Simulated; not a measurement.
# MnO6, r2SCAN: a self-consistent calculation at fixed positions

Program: an electronic-structure code (development build), plane waves with its own PAW datasets. The system is an isolated atom, molecule or cluster in a periodic box.

## Input

Lengths are in Å, energies in eV and positions fractional. Keys for the starting density, mixing and convergence are left out.

```yaml
crystal:
  lattice:
    - [11.316138, 0.0, 0.0]
    - [0.0, 11.316138, 0.0]
    - [0.0, 0.0, 11.316138]
  atoms:
    - { symbol: Mn, position: [0.5, 0.5, 0.5] }
    - { symbol: O, position: [0.500023631, 0.636422264, 0.341095389] }
    - { symbol: O, position: [0.618180623, 0.431768403, 0.341095389] }
    - { symbol: O, position: [0.38186664, 0.431768403, 0.341095389] }
    - { symbol: O, position: [0.500023631, 0.636422264, 0.658904611] }
    - { symbol: O, position: [0.618180623, 0.431768403, 0.658904611] }
    - { symbol: O, position: [0.38186664, 0.431768403, 0.658904611] }
kpoints:
  mp_grid: { grid: [1, 1, 1], shift: [0.0, 0.0, 0.0] }
magnetization:
  spin_polarized: false
scf:
  occupations: { method: cold, width: 0.0264 }
  lower_state_search: "off"
hamiltonian:
  pseudopotentials: { kind: paw }
  xc: r2scan
basis:
  ecutwfc: 500
```

## Result

- Free energy: -7278.2931 eV per cell, -1039.7562 eV per atom (its zero depends on the PAW datasets)
- Energy extrapolated to zero smearing: -7278.2941 eV per cell
- Valence electrons: 51
- k-points at the start of the run: 1
- Spin: not polarised

Electrons near each atom are the smooth valence density's integral over a sphere (radii in Å: Mn 1.40, O 0.95). The spheres may overlap, only waves up to 11 Å⁻¹ are summed, and the values aren't ionic charges.

| Atom | Electrons |
|---|---|
| Mn 1 | 13.50 |
| O 2 | 5.10 |
| O 3 | 5.10 |
| O 4 | 5.10 |
| O 5 | 5.10 |
| O 6 | 5.10 |
| O 7 | 5.10 |

Long-wave Fourier components of the smooth valence density, as its integral over the cell times exp(-iG·r), in electrons:

| h k l | d, Å | Re | Im |
|---|---|---|---|
| 0 0 1 | 11.316 | -33.3 | 0.00 |
| 0 1 0 | 11.316 | -43.4 | -0.89 |
| 1 0 0 | 11.316 | -43.4 | 0.00 |
| 0 1 1 | 8.002 | 29.0 | 0.47 |
| 0 1 -1 | 8.002 | 29.0 | 0.47 |
| 1 0 1 | 8.002 | 29.0 | 0.00 |
| 1 0 -1 | 8.002 | 29.0 | 0.00 |
| 1 1 0 | 8.002 | 36.7 | -1.65 |
| 1 -1 0 | 8.002 | 36.7 | 1.65 |
| 1 1 1 | 6.533 | -25.3 | 0.88 |
| 1 1 -1 | 6.533 | -25.3 | 0.88 |
| 1 -1 1 | 6.533 | -25.3 | -0.88 |
| 1 -1 -1 | 6.533 | -25.3 | -0.88 |
| 0 0 2 | 5.658 | -0.73 | 0.00 |

This state isn't known to be the ground state.
